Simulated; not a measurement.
# O6Ti2Co2, PBE: a self-consistent calculation at fixed positions

Program: an electronic-structure code (development build), plane waves with its own PAW datasets. The cell is disordered. It was generated, and needn't be a real material.

## Input

Lengths are in Å, energies in eV and positions fractional. Keys for the starting density, mixing and convergence are left out.

```yaml
crystal:
  lattice:
    - [5.166551, 0.521922, -0.288026]
    - [0.972151, 4.602222, 1.311515]
    - [-0.035856, -0.13185, 4.877312]
  atoms:
    - { symbol: O, position: [0.666258, 0.402931, 0.03663] }
    - { symbol: O, position: [0.101718, 0.913231, 0.8863] }
    - { symbol: O, position: [0.901102, 0.550418, 0.217861] }
    - { symbol: O, position: [0.901243, 0.181947, 0.336124] }
    - { symbol: O, position: [0.821808, 0.937126, 0.107228] }
    - { symbol: O, position: [0.923285, 0.284607, 0.838693] }
    - { symbol: Ti, position: [0.763165, 0.804773, 0.640938] }
    - { symbol: Ti, position: [0.265857, 0.751083, 0.366863] }
    - { symbol: Co, position: [0.243202, 0.437351, 0.984314] }
    - { symbol: Co, position: [0.251939, 0.198668, 0.589992] }
kpoints:
  mp_grid: { grid: [4, 4, 4], shift: [0.5, 0.5, 0.5] }
magnetization:
  spin_polarized: false
scf:
  occupations: { method: fermi_dirac }
  lower_state_search: "off"
hamiltonian:
  pseudopotentials: { kind: paw }
  xc: pbe
basis:
  ecutwfc: 420
```

## Result

- Free energy: -18635.6777 eV per cell, -1863.5678 eV per atom (its zero depends on the PAW datasets)
- Energy extrapolated to zero smearing: -18635.5124 eV per cell
- Valence electrons: 94
- k-points at the start of the run: 32
- Spin: not polarised

Electrons near each atom are the smooth valence density's integral over a sphere (radii in Å: O 0.95, Ti 1.40, Co 1.39). The spheres may overlap, only waves up to 11 Å⁻¹ are summed, and the values aren't ionic charges.

| Atom | Electrons |
|---|---|
| O 1 | 5.42 |
| O 2 | 5.52 |
| O 3 | 5.45 |
| O 4 | 5.50 |
| O 5 | 5.44 |
| O 6 | 5.50 |
| Ti 7 | 10.51 |
| Ti 8 | 10.66 |
| Co 9 | 16.50 |
| Co 10 | 16.57 |

Long-wave Fourier components of the smooth valence density, as the integral over the cell of the density times exp(-iG·r), in electrons:

| h k l | d, Å | Re | Im |
|---|---|---|---|
| 1 0 0 | 4.946 | 17.5 | -15.2 |
| 0 0 1 | 4.687 | 4.18 | 3.54 |
| 0 1 0 | 4.516 | -4.55 | -8.11 |
| 1 1 0 | 3.991 | -8.05 | 4.94 |
| 0 1 1 | 3.808 | -9.82 | 1.89 |
| 1 0 -1 | 3.672 | -0.98 | 4.55 |
| 1 1 1 | 3.245 | 10.7 | -0.84 |
| 1 0 1 | 3.184 | 8.73 | 2.87 |
| 1 -1 0 | 2.923 | 13.9 | 8.62 |
| 0 1 -1 | 2.885 | -23.2 | -7.94 |
| 1 1 -1 | 2.867 | 7.97 | 26.2 |
| 1 -1 -1 | 2.832 | -4.20 | -9.19 |
| 2 1 0 | 2.513 | 5.85 | 2.26 |
| 2 0 0 | 2.473 | -32.9 | 7.69 |

This state isn't known to be the ground state. Spin polarisation was switched off, and a magnetic state may lie much lower.
